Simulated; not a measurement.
# B4Ag4O4H4, a composed functional: a self-consistent calculation at fixed positions

Program: an electronic-structure code (development build), plane waves with its own PAW datasets. The cell is a known structure type with other elements put in, then strained and with its atoms displaced. It was generated, and needn't be a real material.

## Input

Lengths are in Å, energies in eV and positions fractional. Keys for the starting density, mixing and convergence are left out.

```yaml
crystal:
  lattice:
    - [5.448686, -0.002064, -0.000744]
    - [-0.002482, 6.552344, 0.006121]
    - [-2.030074, 0.005256, 4.798428]
  atoms:
    - { symbol: B, position: [0.369073, 0.400663, 0.744026] }
    - { symbol: B, position: [0.11797, 0.880217, 0.246884] }
    - { symbol: B, position: [0.652299, 0.612569, 0.28628] }
    - { symbol: B, position: [0.863007, 0.116343, 0.733379] }
    - { symbol: Ag, position: [0.249437, 0.119489, 0.976299] }
    - { symbol: Ag, position: [0.232418, 0.619864, 0.011409] }
    - { symbol: Ag, position: [0.745458, 0.884092, 0.024852] }
    - { symbol: Ag, position: [0.756088, 0.373233, 0.992219] }
    - { symbol: O, position: [0.157125, 0.346847, 0.169145] }
    - { symbol: O, position: [0.326071, 0.855122, 0.804176] }
    - { symbol: O, position: [0.836688, 0.638257, 0.812182] }
    - { symbol: O, position: [0.65184, 0.135883, 0.18631] }
    - { symbol: H, position: [0.210345, 0.369382, 0.400714] }
    - { symbol: H, position: [0.297594, 0.860001, 0.631224] }
    - { symbol: H, position: [0.783908, 0.627215, 0.617423] }
    - { symbol: H, position: [0.708589, 0.125319, 0.387502] }
kpoints:
  mp_grid: { grid: [4, 3, 4], shift: [0.5, 0.5, 0.5] }
magnetization:
  spin_polarized: false
scf:
  occupations: { method: fermi_dirac, width: 0.0309 }
  lower_state_search: "off"
hamiltonian:
  pseudopotentials: { kind: paw }
  xc: { exchange: r2scan, correlation: pbesol }
basis:
  ecutwfc: 500
```

## Result

- Free energy: -33398.6590 eV per cell, -2087.4162 eV per atom (its zero depends on the PAW datasets)
- Energy extrapolated to zero smearing: -33398.6520 eV per cell
- Valence electrons: 116
- k-points at the start of the run: 24
- Spin: not polarised

Electrons near each atom are the smooth valence density's integral over a sphere (radii in Å: B 1.15, Ag 1.40, O 0.95, H 0.66). The spheres may overlap, only waves up to 11 Å⁻¹ are summed, and the values aren't ionic charges.

| Atom | Electrons |
|---|---|
| B 1 | 2.53 |
| B 2 | 2.63 |
| B 3 | 2.39 |
| B 4 | 2.55 |
| Ag 5 | 18.71 |
| Ag 6 | 18.60 |
| Ag 7 | 18.64 |
| Ag 8 | 18.63 |
| O 9 | 5.86 |
| O 10 | 6.06 |
| O 11 | 5.96 |
| O 12 | 5.98 |
| H 13 | 0.77 |
| H 14 | 1.43 |
| H 15 | 1.18 |
| H 16 | 1.08 |

Long-wave Fourier components of the smooth valence density, as its integral over the cell times exp(-iG·r), in electrons:

| h k l | d, Å | Re | Im |
|---|---|---|---|
| 0 1 0 | 6.552 | 0.83 | -0.69 |
| 1 0 0 | 5.018 | 2.38 | 0.17 |
| 0 0 1 | 4.798 | 68.4 | 0.10 |
| 1 0 -1 | 4.438 | -0.87 | -0.80 |
| 1 1 0 | 3.984 | -4.53 | 0.96 |
| 1 -1 0 | 3.984 | -5.78 | -0.28 |
| 0 1 1 | 3.875 | -6.30 | -2.00 |
| 0 1 -1 | 3.868 | 7.31 | -0.76 |
| 1 -1 -1 | 3.677 | -15.7 | 0.33 |
| 1 1 -1 | 3.671 | -15.2 | 0.31 |
| 0 2 0 | 3.276 | -0.45 | -0.41 |
| 1 0 1 | 2.942 | 4.79 | -0.36 |
| 1 2 0 | 2.743 | -28.2 | -0.07 |
| 1 -2 0 | 2.743 | 27.3 | 1.31 |

This state isn't known to be the ground state.
